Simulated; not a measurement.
# FHg, RPBE: a self-consistent calculation at fixed positions

Program: an electronic-structure code (development build), plane waves with its own PAW datasets. The cell is a known structure type with other elements put in, at an estimated volume. It was generated, and needn't be a real material.

## Input

Lengths are in Å, energies in eV and positions fractional. Keys for the starting density, mixing and convergence are left out.

```yaml
crystal:
  lattice:
    - [3.259727, 0.0, 0.0]
    - [0.0, 3.259727, 0.0]
    - [0.0, 0.0, 3.259727]
  atoms:
    - { symbol: F, position: [0.5, 0.5, 0.5] }
    - { symbol: Hg, position: [0.0, 0.0, 0.0] }
kpoints:
  mp_grid: { grid: [6, 6, 6], shift: [0.0, 0.0, 0.0] }
magnetization:
  spin_polarized: false
scf:
  occupations: { method: gaussian, width: 0.1756 }
  lower_state_search: "off"
hamiltonian:
  pseudopotentials: { kind: paw }
  xc: rpbe
basis:
  ecutwfc: 420
```

## Result

- Free energy: -14637.2742 eV per cell, -7318.6371 eV per atom (its zero depends on the PAW datasets)
- Energy extrapolated to zero smearing: -14637.2658 eV per cell
- Valence electrons: 27
- k-points at the start of the run: 20
- Spin: not polarised

Electrons near each atom are the smooth valence density's integral over a sphere (radii in Å: F 0.96, Hg 1.40). The spheres may overlap, only waves up to 11 Å⁻¹ are summed, and the values aren't ionic charges.

| Atom | Electrons |
|---|---|
| F 1 | 6.60 |
| Hg 2 | 18.28 |

Long-wave Fourier components of the smooth valence density, as its integral over the cell times exp(-iG·r), in electrons:

| h k l | d, Å | Re | Im |
|---|---|---|---|
| 0 0 1 | 3.260 | 7.56 | 0.00 |
| 0 1 0 | 3.260 | 7.56 | 0.00 |
| 1 0 0 | 3.260 | 7.56 | 0.00 |
| 0 1 1 | 2.305 | 14.1 | 0.00 |
| 0 1 -1 | 2.305 | 14.1 | 0.00 |
| 1 0 1 | 2.305 | 14.1 | 0.00 |
| 1 0 -1 | 2.305 | 14.1 | 0.00 |
| 1 1 0 | 2.305 | 14.1 | 0.00 |
| 1 -1 0 | 2.305 | 14.1 | 0.00 |
| 1 1 1 | 1.882 | 3.43 | 0.00 |
| 1 1 -1 | 1.882 | 3.43 | 0.00 |
| 1 -1 1 | 1.882 | 3.43 | 0.00 |
| 1 -1 -1 | 1.882 | 3.43 | 0.00 |
| 0 0 2 | 1.630 | 8.35 | 0.00 |

This state isn't known to be the ground state.
